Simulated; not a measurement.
# Bi2Ag2, PBE: a self-consistent calculation at fixed positions

Program: an electronic-structure code (development build), plane waves with its own PAW datasets. The cell is a known structure type with other elements put in, then strained and with its atoms displaced. It was generated, and needn't be a real material.

## Input

Lengths are in Å, energies in eV and positions fractional. Keys for the starting density, mixing and convergence are left out.

```yaml
crystal:
  lattice:
    - [3.356283, 0.093753, -0.072915]
    - [-1.596949, 2.877045, 0.01797]
    - [-1.870679, 0.863472, 10.424441]
  atoms:
    - { symbol: Bi, position: [0.329528, 0.655056, 0.104582] }
    - { symbol: Bi, position: [0.703257, 0.415183, 0.891109] }
    - { symbol: Ag, position: [0.813361, 0.064595, 0.601899] }
    - { symbol: Ag, position: [0.098087, 0.903637, 0.363059] }
kpoints:
  mp_grid: { grid: [6, 6, 2], shift: [0.5, 0.0, 0.0] }
magnetization:
  spin_polarized: false
scf:
  occupations: { method: fermi_dirac }
  lower_state_search: "off"
hamiltonian:
  pseudopotentials: { kind: paw }
  xc: pbe
basis:
  ecutwfc: 420
```

## Result

- Free energy: -39971.9659 eV per cell, -9992.9915 eV per atom (its zero depends on the PAW datasets)
- Energy extrapolated to zero smearing: -39971.9385 eV per cell
- Valence electrons: 68
- k-points at the start of the run: 36
- Spin: not polarised

Electrons near each atom are the smooth valence density's integral over a sphere (radii in Å: Bi 1.40, Ag 1.40). The spheres may overlap, only waves up to 11 Å⁻¹ are summed, and the values aren't ionic charges.

| Atom | Electrons |
|---|---|
| Bi 1 | 12.96 |
| Bi 2 | 12.95 |
| Ag 3 | 17.82 |
| Ag 4 | 17.84 |

Long-wave Fourier components of the smooth valence density, as its integral over the cell times exp(-iG·r), in electrons:

| h k l | d, Å | Re | Im |
|---|---|---|---|
| 0 0 1 | 10.386 | -4.58 | -2.64 |
| 0 0 2 | 5.193 | 7.61 | 0.65 |
| 0 0 3 | 3.462 | 8.76 | 5.35 |
| 1 0 0 | 2.952 | 9.06 | 4.90 |
| 1 0 -1 | 2.949 | 5.98 | -0.18 |
| 0 1 0 | 2.910 | 10.7 | 4.58 |
| 0 1 1 | 2.865 | -9.53 | -1.12 |
| 1 -1 -1 | 2.835 | 0.66 | -0.41 |
| 1 -1 0 | 2.778 | -1.02 | 0.13 |
| 0 1 -1 | 2.744 | -36.6 | 3.52 |
| 1 0 1 | 2.743 | -33.9 | -7.72 |
| 1 0 -2 | 2.733 | -5.85 | -2.48 |
| 1 -1 -2 | 2.694 | -36.2 | -0.30 |
| 0 1 2 | 2.634 | -2.50 | -4.33 |

This state isn't known to be the ground state.
